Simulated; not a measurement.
# Ba4Bi4Au2, r2SCAN: a self-consistent calculation at fixed positions

Program: an electronic-structure code (development build), plane waves with its own PAW datasets. The cell is a known structure type with other elements put in, then strained and with its atoms displaced. It was generated, and needn't be a real material.

## Input

Lengths are in Å, energies in eV and positions fractional. Keys for the starting density, mixing and convergence are left out.

```yaml
crystal:
  lattice:
    - [0.069833, -0.052622, 7.209327]
    - [6.981722, -3.610502, 3.70224]
    - [6.930376, 3.646878, -3.561126]
  atoms:
    - { symbol: Ba, position: [0.225427, 0.08582, 0.643314] }
    - { symbol: Ba, position: [0.703982, 0.909057, 0.309671] }
    - { symbol: Ba, position: [0.201636, 0.687639, 0.01999] }
    - { symbol: Ba, position: [0.777646, 0.354342, 0.886192] }
    - { symbol: Bi, position: [0.236205, 0.859006, 0.435494] }
    - { symbol: Bi, position: [0.747264, 0.192472, 0.603956] }
    - { symbol: Bi, position: [0.220671, 0.402255, 0.839516] }
    - { symbol: Bi, position: [0.811764, 0.573083, 0.160729] }
    - { symbol: Au, position: [0.2397, 0.502312, 0.530847] }
    - { symbol: Au, position: [0.666884, 0.566544, 0.454392] }
kpoints:
  mp_grid: { grid: [4, 3, 3], shift: [0.0, 0.0, 0.5] }
magnetization:
  spin_polarized: false
scf:
  occupations: { method: fermi_dirac }
  lower_state_search: "off"
hamiltonian:
  pseudopotentials: { kind: paw }
  xc: r2scan
basis:
  ecutwfc: 500
```

## Result

- Free energy: -99835.0391 eV per cell, -9983.5039 eV per atom (its zero depends on the PAW datasets)
- Energy extrapolated to zero smearing: -99834.9228 eV per cell
- Valence electrons: 138
- k-points at the start of the run: 19
- Spin: not polarised

Electrons near each atom are the smooth valence density's integral over a sphere (radii in Å: Ba 1.40, Bi 1.40, Au 1.40). The spheres may overlap, only waves up to 11 Å⁻¹ are summed, and the values aren't ionic charges.

| Atom | Electrons |
|---|---|
| Ba 1 | 7.47 |
| Ba 2 | 7.42 |
| Ba 3 | 7.37 |
| Ba 4 | 7.44 |
| Bi 5 | 12.99 |
| Bi 6 | 13.05 |
| Bi 7 | 13.03 |
| Bi 8 | 12.94 |
| Au 9 | 17.95 |
| Au 10 | 17.90 |

Long-wave Fourier components of the smooth valence density, as its integral over the cell times exp(-iG·r), in electrons:

| h k l | d, Å | Re | Im |
|---|---|---|---|
| 0 1 1 | 6.955 | 32.5 | -6.11 |
| 1 1 0 | 6.452 | 7.00 | -4.85 |
| 0 0 1 | 6.411 | -35.7 | 4.12 |
| 0 1 0 | 6.383 | -36.6 | 4.50 |
| 1 0 -1 | 6.348 | -8.84 | 0.79 |
| 1 1 -1 | 5.134 | -2.11 | -2.31 |
| 1 0 0 | 5.058 | 2.74 | -2.60 |
| 1 2 0 | 4.151 | 23.1 | -4.92 |
| 1 1 1 | 4.125 | -28.6 | 10.7 |
| 1 0 -2 | 4.110 | -12.9 | -7.17 |
| 1 -1 -1 | 4.056 | 13.2 | 1.32 |
| 1 2 1 | 3.935 | 7.07 | 6.58 |
| 0 1 2 | 3.909 | -25.2 | 7.40 |
| 0 2 1 | 3.889 | -22.2 | 2.29 |

This state isn't known to be the ground state.
